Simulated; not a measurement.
# Cu5Gd, r2SCAN +U: a self-consistent calculation at fixed positions

Program: an electronic-structure code (development build), plane waves with its own PAW datasets. The cell matches entry 1524183 of the Crystallography Open Database, at 1.005 times its volume per atom.

## Input

Lengths are in Å, energies in eV and positions fractional. Keys for the starting density, mixing and convergence are left out.

```yaml
crystal:
  lattice:
    - [5.04410705, 0.0, 0.0]
    - [-2.52205352, 4.3683209, 0.0]
    - [0.0, 0.0, 4.10860348]
  atoms:
    - { symbol: Cu, position: [0.3333, 0.6667, 0.0] }
    - { symbol: Cu, position: [0.6666, 0.3333, 0.0] }
    - { symbol: Cu, position: [0.5, 0.0, 0.5] }
    - { symbol: Cu, position: [0.5, 0.5, 0.5] }
    - { symbol: Cu, position: [0.0, 0.5, 0.5] }
    - { symbol: Gd, position: [0.0, 0.0, 0.0] }
kpoints:
  mp_grid: { grid: [4, 4, 5], shift: [0.0, 0.0, 0.0] }
magnetization:
  spin_polarized: true
scf:
  occupations: { method: gaussian, width: 0.0415 }
hamiltonian:
  pseudopotentials: { kind: paw }
  xc: r2scan
  hubbard:
    projectors: all-electron-ortho-atomic
    sites:
      - { species: Cu, l: d, u_eff: 1.14 }
      - { species: Gd, l: f, u_eff: 7.09 }
basis:
  ecutwfc: 500
```

## Result

- Free energy: -42502.5508 eV per cell, -7083.7585 eV per atom (its zero depends on the PAW datasets)
- Energy extrapolated to zero smearing: -42502.5490 eV per cell
- Valence electrons: 113
- k-points at the start of the run: 21
- Spin: collinear
- Total spin moment of the cell: about 8.1 μB

Electrons near each atom are the smooth valence density's integral over a sphere (radii in Å: Cu 1.40, Gd 1.40). The spheres may overlap, only waves up to 11 Å⁻¹ are summed, and the values aren't ionic charges. The spin moments are the program's own, from other spheres that don't overlap.

| Atom | Electrons | Spin moment, μB |
|---|---|---|
| Cu 1 | 18.80 | 0.03 |
| Cu 2 | 18.80 | 0.03 |
| Cu 3 | 18.82 | 0.08 |
| Cu 4 | 18.82 | 0.08 |
| Cu 5 | 18.82 | 0.08 |
| Gd 6 | 15.73 | 7.22 |

Long-wave Fourier components of the smooth valence density, as its integral over the cell times exp(-iG·r), in electrons:

| h k l | d, Å | Re | Im |
|---|---|---|---|
| 1 0 0 | 4.368 | -19.9 | -0.01 |
| 1 -1 0 | 4.368 | -19.9 | -0.01 |
| 0 1 0 | 4.368 | -19.9 | 0.00 |
| 0 0 1 | 4.109 | -3.40 | 0.00 |
| 1 0 1 | 2.993 | 10.3 | 0.00 |
| 1 0 -1 | 2.993 | 10.3 | 0.00 |
| 1 -1 1 | 2.993 | 10.3 | 0.00 |
| 1 -1 -1 | 2.993 | 10.3 | 0.00 |
| 0 1 1 | 2.993 | 10.3 | 0.00 |
| 0 1 -1 | 2.993 | 10.3 | 0.00 |
| 2 -1 0 | 2.522 | 22.0 | 0.02 |
| 1 1 0 | 2.522 | 22.0 | 0.01 |
| 1 -2 0 | 2.522 | 22.0 | 0.01 |
| 2 0 0 | 2.184 | 31.6 | -0.01 |

This state isn't known to be the ground state.
